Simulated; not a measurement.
# GdPb3, HSE06: a self-consistent calculation at fixed positions

Program: an electronic-structure code (development build), plane waves with its own PAW datasets. The cell matches entry 1523856 of the Crystallography Open Database, at 1.040 times its volume per atom.

## Input

Lengths are in Å, energies in eV and positions fractional. Keys for the starting density, mixing and convergence are left out.

```yaml
crystal:
  lattice:
    - [4.891607, 0.0, 0.0]
    - [0.0, 4.891607, 0.0]
    - [0.0, 0.0, 4.891607]
  atoms:
    - { symbol: Gd, position: [0.0, 0.0, 0.0], spin: 7.0 }
    - { symbol: Pb, position: [0.0, 0.5, 0.5] }
    - { symbol: Pb, position: [0.5, 0.0, 0.5] }
    - { symbol: Pb, position: [0.5, 0.5, 0.0] }
kpoints:
  mp_grid: { grid: [2, 2, 2], shift: [0, 0, 0] }
magnetization:
  spin_polarized: true
scf:
  occupations: { method: fermi_dirac }
hamiltonian:
  pseudopotentials: { kind: paw }
  xc: hse06
basis:
  ecutwfc: 420
```

## Result

The hybrid ran on the mesh above. Its free energy and density were then corrected to a 4×4×4 mesh, by adding the change that a PBE run showed between the two meshes.

- Free energy: -45066.3632 eV per cell, -11266.5908 eV per atom (its zero depends on the PAW datasets)
- Valence electrons: 60
- k-points at the start of the run: 4
- Spin: collinear
- Total spin moment of the cell: about 7.0 μB

Electrons near each atom are the smooth valence density's integral over a sphere (radii in Å: Gd 1.40, Pb 1.40). The spheres may overlap, only waves up to 11 Å⁻¹ are summed, and the values aren't ionic charges. The spin moments are the program's own, from other spheres that don't overlap.

| Atom | Electrons | Spin moment, μB |
|---|---|---|
| Gd 1 | 15.54 | 7.03 |
| Pb 2 | 12.04 | -0.23 |
| Pb 3 | 12.04 | -0.23 |
| Pb 4 | 12.04 | -0.23 |

Long-wave Fourier components of the smooth valence density, as its integral over the cell times exp(-iG·r), in electrons:

| h k l | d, Å | Re | Im |
|---|---|---|---|
| 0 0 1 | 4.892 | 3.28 | 0.00 |
| 0 1 0 | 4.892 | 3.28 | 0.00 |
| 1 0 0 | 4.892 | 3.28 | 0.00 |
| 0 1 1 | 3.459 | 2.84 | 0.00 |
| 0 1 -1 | 3.459 | 2.84 | 0.00 |
| 1 0 1 | 3.459 | 2.84 | 0.00 |
| 1 0 -1 | 3.459 | 2.84 | 0.00 |
| 1 1 0 | 3.459 | 2.84 | 0.00 |
| 1 -1 0 | 3.459 | 2.84 | 0.00 |
| 1 1 1 | 2.824 | 30.7 | 0.00 |
| 1 1 -1 | 2.824 | 30.7 | 0.00 |
| 1 -1 1 | 2.824 | 30.7 | 0.00 |
| 1 -1 -1 | 2.824 | 30.7 | 0.00 |
| 0 0 2 | 2.446 | 25.9 | 0.00 |

This state isn't known to be the ground state.
